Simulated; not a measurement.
# MnS, r2SCAN: a self-consistent calculation at fixed positions

Program: an electronic-structure code (development build), plane waves with its own PAW datasets. The cell is a crystal's, with a point defect. It was generated, and needn't be a real material.

## Input

Lengths are in Å, energies in eV and positions fractional. Keys for the starting density, mixing and convergence are left out.

```yaml
crystal:
  lattice:
    - [0.013883, 2.833716, 2.80516]
    - [2.840776, -0.026776, 2.845818]
    - [2.836423, 2.870021, -0.022422]
  atoms:
    - { symbol: Mn, position: [0.954749, 0.005531, 0.954544] }
    - { symbol: S, position: [0.228516, 0.243072, 0.248424] }
kpoints:
  mp_grid: { grid: [6, 5, 5], shift: [0.5, 0.0, 0.0] }
magnetization:
  spin_polarized: false
scf:
  occupations: { method: fermi_dirac, width: 0.125 }
  lower_state_search: "off"
hamiltonian:
  pseudopotentials: { kind: paw }
  xc: r2scan
basis:
  ecutwfc: 500
```

## Result

- Free energy: -4808.5921 eV per cell, -2404.2960 eV per atom (its zero depends on the PAW datasets)
- Energy extrapolated to zero smearing: -4808.5286 eV per cell
- Valence electrons: 21
- k-points at the start of the run: 75
- Spin: not polarised

Electrons near each atom are the smooth valence density's integral over a sphere (radii in Å: Mn 1.40, S 1.32). The spheres may overlap, only waves up to 11 Å⁻¹ are summed, and the values aren't ionic charges.

| Atom | Electrons |
|---|---|
| Mn 1 | 14.14 |
| S 2 | 5.32 |

Long-wave Fourier components of the smooth valence density, as its integral over the cell times exp(-iG·r), in electrons:

| h k l | d, Å | Re | Im |
|---|---|---|---|
| 0 1 0 | 3.312 | 11.0 | -3.44 |
| 0 0 1 | 3.305 | 10.5 | 0.02 |
| 1 1 1 | 3.271 | 8.77 | 8.47 |
| 1 0 0 | 3.249 | 10.8 | 0.09 |
| 1 0 1 | 2.865 | 6.15 | 5.12 |
| 1 1 0 | 2.836 | 7.43 | 2.06 |
| 0 1 1 | 2.832 | 7.39 | 2.35 |
| 0 1 -1 | 2.038 | 8.10 | -2.39 |
| 1 1 2 | 2.017 | 5.96 | 5.74 |
| 1 -1 0 | 2.010 | 7.96 | 2.45 |
| 1 2 1 | 2.010 | 7.45 | 3.84 |
| 1 0 -1 | 1.997 | 8.22 | 0.08 |
| 2 1 1 | 1.994 | 5.85 | 5.75 |
| 1 0 2 | 1.735 | 4.22 | 5.15 |

This state isn't known to be the ground state.
